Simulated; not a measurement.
# Hg3LaSe, r2SCAN: a self-consistent calculation at fixed positions

Program: an electronic-structure code (development build), plane waves with its own PAW datasets. The cell is a crystal's, with a point defect. It was generated, and needn't be a real material.

## Input

Lengths are in Å, energies in eV and positions fractional. Keys for the starting density, mixing and convergence are left out.

```yaml
crystal:
  lattice:
    - [4.945834, 0.060593, -0.002947]
    - [0.060593, 5.015137, -0.028844]
    - [-0.002875, -0.028138, 4.886508]
  atoms:
    - { symbol: Hg, position: [0.014287, 0.525751, 0.505675] }
    - { symbol: Hg, position: [0.482541, 0.025705, 0.480878] }
    - { symbol: Hg, position: [0.543812, 0.518442, 0.977915] }
    - { symbol: La, position: [0.039323, 0.97555, 0.950485] }
    - { symbol: Se, position: [0.527105, 0.472232, 0.4419] }
kpoints:
  mp_grid: { grid: [4, 4, 4], shift: [0.5, 0.0, 0.0] }
magnetization:
  spin_polarized: false
scf:
  occupations: { method: fermi_dirac, width: 0.0339 }
  lower_state_search: "off"
hamiltonian:
  pseudopotentials: { kind: paw }
  xc: r2scan
basis:
  ecutwfc: 500
```

## Result

- Free energy: -53223.4936 eV per cell, -10644.6987 eV per atom (its zero depends on the PAW datasets)
- Energy extrapolated to zero smearing: -53223.4897 eV per cell
- Valence electrons: 87
- k-points at the start of the run: 32
- Spin: not polarised

Electrons near each atom are the smooth valence density's integral over a sphere (radii in Å: Hg 1.40, La 1.40, Se 1.40). The spheres may overlap, only waves up to 11 Å⁻¹ are summed, and the values aren't ionic charges.

| Atom | Electrons |
|---|---|
| Hg 1 | 18.81 |
| Hg 2 | 18.89 |
| Hg 3 | 18.90 |
| La 4 | 8.15 |
| Se 5 | 15.76 |

Long-wave Fourier components of the smooth valence density, as its integral over the cell times exp(-iG·r), in electrons:

| h k l | d, Å | Re | Im |
|---|---|---|---|
| 0 1 0 | 5.014 | -22.9 | 0.77 |
| 1 0 0 | 4.945 | -22.4 | 1.73 |
| 0 0 1 | 4.886 | -22.5 | -1.71 |
| 1 1 0 | 3.564 | 2.21 | -1.60 |
| 0 1 -1 | 3.520 | 3.35 | 2.66 |
| 0 1 1 | 3.479 | 0.22 | 5.77 |
| 1 -1 0 | 3.479 | 2.00 | -12.9 |
| 1 0 -1 | 3.477 | 1.55 | -2.39 |
| 1 0 1 | 3.474 | 2.38 | 9.46 |
| 1 1 -1 | 2.892 | 27.6 | -8.46 |
| 1 1 1 | 2.868 | 28.8 | -8.65 |
| 1 -1 1 | 2.844 | 27.9 | 4.22 |
| 1 -1 -1 | 2.824 | 29.6 | 4.18 |
| 0 2 0 | 2.507 | 41.8 | -4.94 |

This state isn't known to be the ground state.
